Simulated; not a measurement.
# ReF6K2, LDA: a self-consistent calculation at fixed positions

Program: an electronic-structure code (development build), plane waves with its own PAW datasets. The cell is a slab in vacuum. It was generated, and needn't be a real material.

## Input

Lengths are in Å, energies in eV and positions fractional. Keys for the starting density, mixing and convergence are left out.

```yaml
crystal:
  lattice:
    - [7.538688, 0.0, 0.0]
    - [2.351375, -5.473546, 0.0]
    - [0.0, 0.0, 19.64865969]
  atoms:
    - { symbol: Re, position: [0.665976, 0.171786, 0.53765072] }
    - { symbol: F, position: [0.938172, 0.048695, 0.56740052] }
    - { symbol: F, position: [0.676543, 0.403508, 0.47301383] }
    - { symbol: F, position: [0.665243, 0.917579, 0.47144951] }
    - { symbol: F, position: [0.087938, 0.19136, 0.4379165] }
    - { symbol: F, position: [0.090014, 0.72674, 0.43259948] }
    - { symbol: F, position: [0.371901, 0.317575, 0.52787927] }
    - { symbol: K, position: [0.977667, 0.507537, 0.55155097] }
    - { symbol: K, position: [0.330188, 0.850131, 0.53940365] }
kpoints:
  mp_grid: { grid: [3, 4, 1], shift: [0.0, 0.0, 0.0] }
magnetization:
  spin_polarized: false
scf:
  occupations: { method: gaussian, width: 0.0156 }
  lower_state_search: "off"
hamiltonian:
  pseudopotentials: { kind: paw }
  xc: lda
efield:
  axis: 3
  dipole_correction: true
basis:
  ecutwfc: 420
```

## Result

- Free energy: -18355.3041 eV per cell, -2039.4782 eV per atom (its zero depends on the PAW datasets)
- Energy extrapolated to zero smearing: -18355.3010 eV per cell
- Valence electrons: 75
- k-points at the start of the run: 7
- Spin: not polarised

Electrons near each atom are the smooth valence density's integral over a sphere (radii in Å: Re 1.40, F 0.96, K 1.40). The spheres may overlap, only waves up to 11 Å⁻¹ are summed, and the values aren't ionic charges.

| Atom | Electrons |
|---|---|
| Re 1 | 13.67 |
| F 2 | 6.66 |
| F 3 | 6.62 |
| F 4 | 6.58 |
| F 5 | 6.45 |
| F 6 | 6.44 |
| F 7 | 6.62 |
| K 8 | 7.79 |
| K 9 | 7.78 |

Long-wave Fourier components of the smooth valence density, as the integral over the cell of the density times exp(-iG·r), in electrons:

| h k l | d, Å | Re | Im |
|---|---|---|---|
| 0 0 1 | 19.649 | -70.9 | 4.16 |
| 0 0 2 | 9.824 | 59.6 | -7.60 |
| 1 0 0 | 6.927 | 4.20 | 7.66 |
| 0 0 3 | 6.550 | -43.4 | 9.91 |
| 1 0 1 | 6.533 | -5.19 | -9.49 |
| 1 0 -1 | 6.533 | -0.40 | -5.78 |
| 1 0 2 | 5.661 | 2.85 | 10.9 |
| 1 0 -2 | 5.661 | -4.96 | 4.21 |
| 0 1 0 | 5.473 | 8.06 | -12.7 |
| 1 1 0 | 5.472 | 7.90 | 9.52 |
| 0 1 1 | 5.273 | -4.21 | 13.9 |
| 0 1 -1 | 5.273 | -10.6 | 10.7 |
| 1 1 1 | 5.271 | -9.14 | -7.42 |
| 1 1 -1 | 5.271 | -5.28 | -10.8 |

This state isn't known to be the ground state.
